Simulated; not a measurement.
# TmCl, a composed functional: a self-consistent calculation at fixed positions

Program: an electronic-structure code (development build), plane waves with its own PAW datasets. The cell is a known structure type with other elements put in, then strained and with its atoms displaced. It was generated, and needn't be a real material.

## Input

Lengths are in Å, energies in eV and positions fractional. Keys for the starting density, mixing and convergence are left out.

```yaml
crystal:
  lattice:
    - [0.007521, 2.850273, 2.862007]
    - [2.856474, 0.007776, 2.861753]
    - [2.858807, 2.852352, 0.005443]
  atoms:
    - { symbol: Tm, position: [0.993031, 0.015013, 0.037509], spin: 1.4 }
    - { symbol: Cl, position: [0.530036, 0.494918, 0.53503] }
  symmetry: { detect: false, time_reversal: true }
kpoints:
  mp_grid: { grid: [3, 3, 3], shift: [0, 0, 0] }
magnetization:
  spin_polarized: true
scf:
  occupations: { method: fermi_dirac }
hamiltonian:
  pseudopotentials: { kind: paw }
  xc:
    exchange: pbe
    correlation: pbe
    exx: { coeff: 0.414, omega: 0.101 }
basis:
  ecutwfc: 420
```

## Result

The hybrid ran on the mesh above. Its free energy and density were then corrected to a 6×6×6 mesh, by adding the change that a PBE run showed between the two meshes.

- Free energy: -13993.4354 eV per cell, -6996.7177 eV per atom (its zero depends on the PAW datasets)
- Valence electrons: 30
- k-points at the start of the run: 14
- Spin: collinear
- Total spin moment of the cell: about 0.8 μB

Electrons near each atom are the smooth valence density's integral over a sphere (radii in Å: Tm 1.40, Cl 1.28). The spheres may overlap, only waves up to 11 Å⁻¹ are summed, and the values aren't ionic charges. The spin moments are the program's own, from other spheres that don't overlap.

| Atom | Electrons | Spin moment, μB |
|---|---|---|
| Tm 1 | 20.96 | 0.94 |
| Cl 2 | 6.32 | -0.04 |

Long-wave Fourier components of the smooth valence density, as its integral over the cell times exp(-iG·r), in electrons:

| h k l | d, Å | Re | Im |
|---|---|---|---|
| 1 1 1 | 3.303 | 12.4 | -3.25 |
| 0 0 1 | 3.295 | 12.4 | -3.04 |
| 1 0 0 | 3.291 | 12.9 | 1.48 |
| 0 1 0 | 3.291 | 12.7 | -1.72 |
| 1 1 0 | 2.859 | 18.6 | -1.28 |
| 0 1 1 | 2.854 | 17.8 | -5.62 |
| 1 0 1 | 2.847 | 18.1 | -4.21 |
| 1 2 1 | 2.022 | 12.5 | -4.93 |
| 2 1 1 | 2.020 | 12.8 | -3.65 |
| 1 1 2 | 2.019 | 11.5 | -6.76 |
| 1 0 -1 | 2.018 | 12.9 | 3.33 |
| 0 1 -1 | 2.016 | 13.2 | 2.04 |
| 1 -1 0 | 2.012 | 13.2 | 1.31 |
| 2 2 1 | 1.726 | 8.87 | -2.97 |

This state isn't known to be the ground state. An open f shell has many self-consistent states, and a run often ends in a higher one.
